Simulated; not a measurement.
# AuTb2C4Al6, PBE: a self-consistent calculation at fixed positions

Program: an electronic-structure code (development build), plane waves with its own PAW datasets. The cell is a known structure type with other elements put in, then strained and with its atoms displaced. It was generated, and needn't be a real material.

## Input

Lengths are in Å, energies in eV and positions fractional. Keys for the starting density, mixing and convergence are left out.

```yaml
crystal:
  lattice:
    - [1.927715, 3.365495, 0.019464]
    - [-1.934756, 3.36956, -0.014324]
    - [0.138168, -2.233089, 15.349198]
  atoms:
    - { symbol: Au, position: [0.013281, 0.98452, 0.002124] }
    - { symbol: Tb, position: [0.433836, 0.411966, 0.306312] }
    - { symbol: Tb, position: [0.550969, 0.592157, 0.701509] }
    - { symbol: C, position: [0.133159, 0.142077, 0.407511] }
    - { symbol: C, position: [0.842775, 0.883511, 0.598108] }
    - { symbol: Al, position: [0.684919, 0.689044, 0.051182] }
    - { symbol: Al, position: [0.313275, 0.318037, 0.947034] }
    - { symbol: Al, position: [0.801216, 0.830707, 0.447207] }
    - { symbol: Al, position: [0.192578, 0.181858, 0.553805] }
    - { symbol: C, position: [0.728218, 0.738092, 0.202455] }
    - { symbol: C, position: [0.271194, 0.259477, 0.803181] }
    - { symbol: Al, position: [0.029469, 0.057638, 0.149466] }
    - { symbol: Al, position: [0.94305, 0.968924, 0.844858] }
kpoints:
  mp_grid: { grid: [5, 5, 2], shift: [0.5, 0.5, 0.0] }
magnetization:
  spin_polarized: false
scf:
  occupations: { method: fermi_dirac }
  lower_state_search: "off"
hamiltonian:
  pseudopotentials: { kind: paw }
  xc: pbe
basis:
  ecutwfc: 420
```

## Result

- Free energy: -37254.2071 eV per cell, -2865.7082 eV per atom (its zero depends on the PAW datasets)
- Energy extrapolated to zero smearing: -37253.3659 eV per cell
- Valence electrons: 91
- k-points at the start of the run: 26
- Spin: not polarised

Electrons near each atom are the smooth valence density's integral over a sphere (radii in Å: Au 1.40, Tb 1.40, C 1.06, Al 1.40). The spheres may overlap, only waves up to 11 Å⁻¹ are summed, and the values aren't ionic charges.

| Atom | Electrons |
|---|---|
| Au 1 | 18.85 |
| Tb 2 | 16.86 |
| Tb 3 | 16.88 |
| C 4 | 3.57 |
| C 5 | 3.53 |
| Al 6 | 2.95 |
| Al 7 | 2.90 |
| Al 8 | 2.17 |
| Al 9 | 2.16 |
| C 10 | 3.51 |
| C 11 | 3.58 |
| Al 12 | 2.44 |
| Al 13 | 2.34 |

Long-wave Fourier components of the smooth valence density, as its integral over the cell times exp(-iG·r), in electrons:

| h k l | d, Å | Re | Im |
|---|---|---|---|
| 0 0 1 | 15.349 | 5.85 | 0.22 |
| 0 0 2 | 7.675 | -7.32 | 0.94 |
| 0 0 3 | 5.116 | 34.8 | -2.47 |
| 0 0 4 | 3.837 | 17.7 | -1.36 |
| 1 1 -1 | 3.358 | -6.78 | -1.06 |
| 1 0 0 | 3.342 | -6.89 | -1.82 |
| 0 1 0 | 3.341 | -3.71 | 1.09 |
| 1 1 0 | 3.333 | 20.7 | 0.70 |
| 0 1 -1 | 3.325 | 25.2 | 1.52 |
| 1 0 -1 | 3.305 | 22.3 | 0.19 |
| 1 1 -2 | 3.231 | 12.6 | 0.62 |
| 1 0 1 | 3.228 | 11.5 | -1.57 |
| 0 1 1 | 3.207 | 6.50 | 1.70 |
| 0 1 -2 | 3.166 | 15.3 | 1.80 |

This state isn't known to be the ground state.
